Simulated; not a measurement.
# O4V2Cr2, r2SCAN: a self-consistent calculation at fixed positions

Program: an electronic-structure code (development build), plane waves with its own PAW datasets. The cell is a known structure type with other elements put in, at an estimated volume. It was generated, and needn't be a real material.

## Input

Lengths are in Å, energies in eV and positions fractional. Keys for the starting density, mixing and convergence are left out.

```yaml
crystal:
  lattice:
    - [3.06473375, 0.0, 0.0]
    - [-1.53236688, 2.65414089, 0.0]
    - [0.0, 0.0, 11.56116688]
  atoms:
    - { symbol: O, position: [0.3333, 0.6667, 0.0892] }
    - { symbol: O, position: [0.6666, 0.3333, 0.5892] }
    - { symbol: O, position: [0.3333, 0.6667, 0.4108] }
    - { symbol: O, position: [0.6667, 0.3334, 0.9108] }
    - { symbol: V, position: [0.3333, 0.6667, 0.25] }
    - { symbol: V, position: [0.6666, 0.3333, 0.75] }
    - { symbol: Cr, position: [0.0, 0.0, 0.0] }
    - { symbol: Cr, position: [0.0, 0.0, 0.5] }
kpoints:
  mp_grid: { grid: [7, 7, 2], shift: [0.0, 0.0, 0.5] }
magnetization:
  spin_polarized: true
scf:
  occupations: { method: fermi_dirac }
hamiltonian:
  pseudopotentials: { kind: paw }
  xc: r2scan
basis:
  ecutwfc: 500
```

## Result

- Free energy: -14877.8551 eV per cell, -1859.7319 eV per atom (its zero depends on the PAW datasets)
- Energy extrapolated to zero smearing: -14877.7656 eV per cell
- Valence electrons: 78
- k-points at the start of the run: 49
- Spin: collinear
- Total spin moment of the cell: about 10.5 μB

Electrons near each atom are the smooth valence density's integral over a sphere (radii in Å: O 0.95, V 1.40, Cr 1.40). The spheres may overlap, only waves up to 11 Å⁻¹ are summed, and the values aren't ionic charges. The spin moments are the program's own, from other spheres that don't overlap.

| Atom | Electrons | Spin moment, μB |
|---|---|---|
| O 1 | 5.81 | -0.02 |
| O 2 | 5.81 | -0.02 |
| O 3 | 5.81 | -0.02 |
| O 4 | 5.81 | -0.02 |
| V 5 | 12.57 | 1.33 |
| V 6 | 12.57 | 1.33 |
| Cr 7 | 13.69 | 2.70 |
| Cr 8 | 13.69 | 2.70 |

Long-wave Fourier components of the smooth valence density, as its integral over the cell times exp(-iG·r), in electrons:

| h k l | d, Å | Re | Im |
|---|---|---|---|
| 0 0 2 | 5.781 | 11.6 | 0.00 |
| 0 0 4 | 2.890 | 23.6 | 0.00 |
| 0 1 0 | 2.654 | 1.42 | 0.00 |
| 1 -1 0 | 2.654 | 1.41 | -0.01 |
| 1 0 0 | 2.654 | 1.41 | 0.00 |
| 0 1 1 | 2.587 | 20.2 | 0.00 |
| 0 1 -1 | 2.587 | -20.2 | 0.00 |
| 1 -1 1 | 2.587 | 20.2 | 0.01 |
| 1 -1 -1 | 2.587 | -20.2 | -0.01 |
| 1 0 1 | 2.587 | -20.2 | 0.00 |
| 1 0 -1 | 2.587 | 20.2 | 0.01 |
| 0 1 2 | 2.412 | 19.5 | 0.00 |
| 0 1 -2 | 2.412 | 19.5 | 0.00 |
| 1 -1 2 | 2.412 | 19.5 | 0.00 |

This state isn't known to be the ground state.
